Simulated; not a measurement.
# Sn2Zr6, r2SCAN: a self-consistent calculation at fixed positions

Program: an electronic-structure code (development build), plane waves with its own PAW datasets. The cell is strained, with displaced atoms. It was generated, and needn't be a real material.

## Input

Lengths are in Å, energies in eV and positions fractional. Keys for the starting density, mixing and convergence are left out.

```yaml
crystal:
  lattice:
    - [5.89868, -0.033602, -0.081239]
    - [-0.033602, 5.716018, 0.029567]
    - [-0.081239, 0.029567, 5.806548]
  atoms:
    - { symbol: Sn, position: [0.051664, 0.997358, 0.086099] }
    - { symbol: Sn, position: [0.46973, 0.496111, 0.486584] }
    - { symbol: Zr, position: [0.253417, 0.004596, 0.467755] }
    - { symbol: Zr, position: [0.548671, 0.780233, 0.018039] }
    - { symbol: Zr, position: [0.758128, 0.015261, 0.475261] }
    - { symbol: Zr, position: [0.446569, 0.270748, 0.980622] }
    - { symbol: Zr, position: [0.047091, 0.485079, 0.690823] }
    - { symbol: Zr, position: [0.974603, 0.445901, 0.213814] }
kpoints:
  mp_grid: { grid: [3, 3, 3], shift: [0.0, 0.5, 0.5] }
magnetization:
  spin_polarized: false
scf:
  occupations: { method: gaussian, width: 0.1319 }
  lower_state_search: "off"
hamiltonian:
  pseudopotentials: { kind: paw }
  xc: r2scan
basis:
  ecutwfc: 500
```

## Result

- Free energy: -37247.1878 eV per cell, -4655.8985 eV per atom (its zero depends on the PAW datasets)
- Energy extrapolated to zero smearing: -37247.1420 eV per cell
- Valence electrons: 100
- k-points at the start of the run: 14
- Spin: not polarised

Electrons near each atom are the smooth valence density's integral over a sphere (radii in Å: Sn 1.40, Zr 1.40). The spheres may overlap, only waves up to 11 Å⁻¹ are summed, and the values aren't ionic charges.

| Atom | Electrons |
|---|---|
| Sn 1 | 12.61 |
| Sn 2 | 12.38 |
| Zr 3 | 10.17 |
| Zr 4 | 9.94 |
| Zr 5 | 9.99 |
| Zr 6 | 10.04 |
| Zr 7 | 10.01 |
| Zr 8 | 10.07 |

Long-wave Fourier components of the smooth valence density, as its integral over the cell times exp(-iG·r), in electrons:

| h k l | d, Å | Re | Im |
|---|---|---|---|
| 1 0 0 | 5.897 | 0.35 | -7.73 |
| 0 0 1 | 5.805 | -2.82 | -11.0 |
| 0 1 0 | 5.715 | 1.16 | -5.60 |
| 1 0 -1 | 4.195 | 0.16 | 4.89 |
| 1 -1 0 | 4.128 | 8.76 | 3.53 |
| 0 1 1 | 4.093 | 4.77 | -6.71 |
| 1 1 0 | 4.081 | 0.26 | -2.47 |
| 1 0 1 | 4.081 | 3.83 | -4.81 |
| 0 1 -1 | 4.052 | 5.06 | 8.59 |
| 1 -1 -1 | 3.407 | 4.65 | -0.01 |
| 1 1 -1 | 3.357 | 1.94 | 0.66 |
| 1 -1 1 | 3.322 | 1.68 | -8.15 |
| 1 1 1 | 3.320 | -12.8 | -10.1 |
| 2 0 0 | 2.948 | 22.1 | -2.21 |

This state isn't known to be the ground state.
